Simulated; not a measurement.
# MgZnAg2, PBE: a self-consistent calculation at fixed positions

Program: an electronic-structure code (development build), plane waves with its own PAW datasets. The cell is strained, with displaced atoms. It was generated, and needn't be a real material.

## Input

Lengths are in Å, energies in eV and positions fractional. Keys for the starting density, mixing and convergence are left out.

```yaml
crystal:
  lattice:
    - [-0.057219, 3.074258, 3.011286]
    - [3.237242, -0.180412, 3.13448]
    - [3.109961, 3.070171, -0.053131]
  atoms:
    - { symbol: Mg, position: [0.004014, 0.999183, 0.991515] }
    - { symbol: Zn, position: [0.528198, 0.500848, 0.502045] }
    - { symbol: Ag, position: [0.253829, 0.20254, 0.240409] }
    - { symbol: Ag, position: [0.779113, 0.727952, 0.736199] }
kpoints:
  mp_grid: { grid: [5, 5, 5], shift: [0.0, 0.5, 0.5] }
magnetization:
  spin_polarized: false
scf:
  occupations: { method: fermi_dirac }
  lower_state_search: "off"
hamiltonian:
  pseudopotentials: { kind: paw }
  xc: pbe
basis:
  ecutwfc: 420
```

## Result

- Free energy: -20424.1668 eV per cell, -5106.0417 eV per atom (its zero depends on the PAW datasets)
- Energy extrapolated to zero smearing: -20424.1506 eV per cell
- Valence electrons: 60
- k-points at the start of the run: 63
- Spin: not polarised

Electrons near each atom are the smooth valence density's integral over a sphere (radii in Å: Mg 1.40, Zn 1.40, Ag 1.40). The spheres may overlap, only waves up to 11 Å⁻¹ are summed, and the values aren't ionic charges.

| Atom | Electrons |
|---|---|
| Mg 1 | 9.26 |
| Zn 2 | 11.38 |
| Ag 3 | 18.25 |
| Ag 4 | 18.23 |

Long-wave Fourier components of the smooth valence density, as its integral over the cell times exp(-iG·r), in electrons:

| h k l | d, Å | Re | Im |
|---|---|---|---|
| 0 1 0 | 3.807 | 0.65 | 0.59 |
| 0 0 1 | 3.612 | -1.95 | 0.50 |
| 1 0 0 | 3.611 | 0.81 | 1.21 |
| 1 1 1 | 3.529 | -5.40 | 1.26 |
| 0 1 1 | 3.198 | -9.17 | -7.34 |
| 1 0 1 | 3.155 | -10.3 | -0.67 |
| 1 1 0 | 3.095 | -9.67 | -4.65 |
| 1 -1 0 | 2.313 | 32.1 | -7.69 |
| 0 1 -1 | 2.273 | 32.4 | 2.56 |
| 1 2 1 | 2.246 | 30.1 | 6.26 |
| 1 0 -1 | 2.202 | 31.2 | -4.89 |
| 1 1 2 | 2.184 | 30.5 | 3.88 |
| 2 1 1 | 2.151 | 30.0 | -0.89 |
| 0 2 1 | 1.973 | -2.68 | -0.66 |

This state isn't known to be the ground state.
